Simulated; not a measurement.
# NbSnRh, r2SCAN: a self-consistent calculation at fixed positions

Program: an electronic-structure code (development build), plane waves with its own PAW datasets. The cell is a crystal's, with a point defect. It was generated, and needn't be a real material.

## Input

Lengths are in Å, energies in eV and positions fractional. Keys for the starting density, mixing and convergence are left out.

```yaml
crystal:
  lattice:
    - [0.076814, 3.031154, 3.084481]
    - [3.17362, 0.025956, 3.135339]
    - [3.157268, 3.06566, 0.042308]
  atoms:
    - { symbol: Nb, position: [0.2399, 0.258826, 0.248009] }
    - { symbol: Sn, position: [0.987486, 0.025721, 0.98615] }
    - { symbol: Rh, position: [0.476553, 0.497228, 0.526507] }
kpoints:
  mp_grid: { grid: [5, 5, 5], shift: [0.0, 0.5, 0.0] }
magnetization:
  spin_polarized: false
scf:
  occupations: { method: fermi_dirac }
  lower_state_search: "off"
hamiltonian:
  pseudopotentials: { kind: paw }
  xc: r2scan
basis:
  ecutwfc: 500
```

## Result

- Free energy: -17016.9278 eV per cell, -5672.3093 eV per atom (its zero depends on the PAW datasets)
- Energy extrapolated to zero smearing: -17016.9038 eV per cell
- Valence electrons: 44
- k-points at the start of the run: 63
- Spin: not polarised

Electrons near each atom are the smooth valence density's integral over a sphere (radii in Å: Nb 1.40, Sn 1.40, Rh 1.40). The spheres may overlap, only waves up to 11 Å⁻¹ are summed, and the values aren't ionic charges.

| Atom | Electrons |
|---|---|
| Nb 1 | 11.60 |
| Sn 2 | 12.59 |
| Rh 3 | 16.35 |

Long-wave Fourier components of the smooth valence density, as the integral over the cell of the density times exp(-iG·r), in electrons:

| h k l | d, Å | Re | Im |
|---|---|---|---|
| 1 1 1 | 3.615 | -3.01 | 8.15 |
| 0 1 0 | 3.575 | -3.39 | -9.72 |
| 0 0 1 | 3.551 | -2.60 | -5.12 |
| 1 0 0 | 3.498 | -2.22 | -8.87 |
| 0 1 1 | 3.126 | 12.3 | -1.98 |
| 1 1 0 | 3.088 | 12.1 | 1.07 |
| 1 0 1 | 3.035 | 12.1 | 0.62 |
| 1 2 1 | 2.230 | 18.2 | -0.98 |
| 1 1 2 | 2.199 | 17.8 | -0.60 |
| 0 1 -1 | 2.168 | 17.3 | -0.34 |
| 1 0 -1 | 2.164 | 17.1 | 2.48 |
| 2 1 1 | 2.161 | 17.4 | 1.92 |
| 1 -1 0 | 2.156 | 17.2 | 2.84 |
| 1 2 2 | 1.903 | -1.26 | -2.71 |

This state isn't known to be the ground state.
